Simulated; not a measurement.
# O2Np2I2, revPBE: a self-consistent calculation at fixed positions

Program: an electronic-structure code (development build), plane waves with its own PAW datasets. The cell matches entry 4031410 of the Crystallography Open Database, at 1.028 times its volume per atom. It carries a charge of +2 e.

## Input

Lengths are in Å, energies in eV and positions fractional. Keys for the starting density, mixing and convergence are left out.

```yaml
crystal:
  lattice:
    - [4.088137, 0.0, 0.0]
    - [0.0, 4.088137, 0.0]
    - [0.0, 0.0, 9.277275]
  atoms:
    - { symbol: O, position: [0.0, 0.0, 0.0] }
    - { symbol: O, position: [0.5, 0.5, 0.0] }
    - { symbol: Np, position: [0.0, 0.5, 0.1311] }
    - { symbol: Np, position: [0.5, 0.0, 0.8689] }
    - { symbol: I, position: [0.0, 0.5, 0.6699] }
    - { symbol: I, position: [0.5, 0.0, 0.3301] }
kpoints:
  mp_grid: { grid: [5, 5, 2], shift: [0.0, 0.0, 0.5] }
magnetization:
  spin_polarized: false
scf:
  occupations: { method: fermi_dirac }
  lower_state_search: "off"
hamiltonian:
  pseudopotentials: { kind: paw }
  xc: revpbe
total_charge: 2
basis:
  ecutwfc: 420
```

## Result

- Free energy: -45359.4525 eV per cell, -7559.9087 eV per atom (its zero depends on the PAW datasets)
- Energy extrapolated to zero smearing: -45358.9763 eV per cell
- Valence electrons: 74
- k-points at the start of the run: 6
- Spin: not polarised

Electrons near each atom are the smooth valence density's integral over a sphere (radii in Å: O 0.95, Np 1.40, I 1.40). The spheres may overlap, only waves up to 11 Å⁻¹ are summed, and the values aren't ionic charges.

| Atom | Electrons |
|---|---|
| O 1 | 5.63 |
| O 2 | 5.63 |
| Np 3 | 11.75 |
| Np 4 | 11.75 |
| I 5 | 14.89 |
| I 6 | 14.89 |

Long-wave Fourier components of the smooth valence density, as the integral over the cell of the density times exp(-iG·r), in electrons:

| h k l | d, Å | Re | Im |
|---|---|---|---|
| 0 0 1 | 9.277 | 14.5 | 0.00 |
| 0 0 2 | 4.639 | -5.05 | 0.00 |
| 0 1 1 | 3.741 | 0.00 | -8.69 |
| 0 1 -1 | 3.741 | 0.00 | 8.69 |
| 1 0 1 | 3.741 | 0.00 | 8.69 |
| 1 0 -1 | 3.741 | 0.00 | -8.69 |
| 0 0 3 | 3.092 | 19.1 | 0.00 |
| 0 1 2 | 3.067 | 0.00 | 30.6 |
| 0 1 -2 | 3.067 | 0.00 | -30.6 |
| 1 0 2 | 3.067 | 0.00 | -30.6 |
| 1 0 -2 | 3.067 | 0.00 | 30.6 |
| 1 1 0 | 2.891 | -22.9 | 0.00 |
| 1 -1 0 | 2.891 | -22.9 | 0.00 |
| 1 1 1 | 2.760 | 9.62 | 0.00 |

This state isn't known to be the ground state.
